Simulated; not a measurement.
# Pt6P3MgAs, PBE: a self-consistent calculation at fixed positions

Program: an electronic-structure code (development build), plane waves with its own PAW datasets. The cell is a crystal's, with a point defect. It was generated, and needn't be a real material.

## Input

Lengths are in Å, energies in eV and positions fractional. Keys for the starting density, mixing and convergence are left out.

```yaml
crystal:
  lattice:
    - [3.632887, 6.300379, 0.013015]
    - [-3.627736, 6.297406, 0.006744]
    - [0.00314, 0.005711, 3.6384]
  atoms:
    - { symbol: Pt, position: [0.187178, 0.609302, 0.546] }
    - { symbol: Pt, position: [0.604926, 0.198631, 0.469308] }
    - { symbol: Pt, position: [0.199149, 0.198933, 0.496846] }
    - { symbol: Pt, position: [0.563421, 0.936338, 0.041344] }
    - { symbol: Pt, position: [0.949539, 0.530718, 0.032341] }
    - { symbol: Pt, position: [0.515597, 0.559245, 0.993448] }
    - { symbol: P, position: [0.345677, 0.317693, 0.996538] }
    - { symbol: Mg, position: [0.993127, 0.012471, 0.963398] }
    - { symbol: P, position: [0.807194, 0.365273, 0.469566] }
    - { symbol: As, position: [0.374689, 0.826209, 0.546313] }
    - { symbol: P, position: [0.850857, 0.807741, 0.509033] }
kpoints:
  mp_grid: { grid: [3, 3, 5], shift: [0.0, 0.0, 0.5] }
magnetization:
  spin_polarized: false
scf:
  occupations: { method: fermi_dirac }
  lower_state_search: "off"
hamiltonian:
  pseudopotentials: { kind: paw }
  xc: pbe
basis:
  ecutwfc: 420
```

## Result

- Free energy: -84186.7250 eV per cell, -7653.3386 eV per atom (its zero depends on the PAW datasets)
- Energy extrapolated to zero smearing: -84186.6252 eV per cell
- Valence electrons: 148
- k-points at the start of the run: 23
- Spin: not polarised

Electrons near each atom are the smooth valence density's integral over a sphere (radii in Å: Pt 1.40, P 1.39, Mg 1.40, As 1.40). The spheres may overlap, only waves up to 11 Å⁻¹ are summed, and the values aren't ionic charges.

| Atom | Electrons |
|---|---|
| Pt 1 | 17.40 |
| Pt 2 | 17.33 |
| Pt 3 | 17.29 |
| Pt 4 | 17.23 |
| Pt 5 | 17.18 |
| Pt 6 | 17.18 |
| P 7 | 5.31 |
| Mg 8 | 8.88 |
| P 9 | 4.85 |
| As 10 | 14.62 |
| P 11 | 5.27 |

Long-wave Fourier components of the smooth valence density, as its integral over the cell times exp(-iG·r), in electrons:

| h k l | d, Å | Re | Im |
|---|---|---|---|
| 1 1 0 | 6.299 | -9.70 | 1.54 |
| 1 0 0 | 6.293 | -15.8 | -12.8 |
| 0 1 0 | 6.288 | -5.68 | 3.37 |
| 0 0 1 | 3.638 | -5.64 | 0.36 |
| 2 1 0 | 3.636 | -18.7 | 3.72 |
| 1 2 0 | 3.634 | 0.56 | 1.23 |
| 1 -1 0 | 3.630 | -17.4 | 7.51 |
| 1 1 1 | 3.155 | -5.30 | -1.42 |
| 1 0 1 | 3.154 | 9.46 | 27.6 |
| 2 2 0 | 3.149 | 9.85 | 6.40 |
| 0 1 1 | 3.149 | -13.7 | 12.6 |
| 0 1 -1 | 3.149 | -2.16 | 14.3 |
| 2 0 0 | 3.146 | 18.3 | -13.6 |
| 1 1 -1 | 3.146 | -7.66 | -18.0 |

This state isn't known to be the ground state.
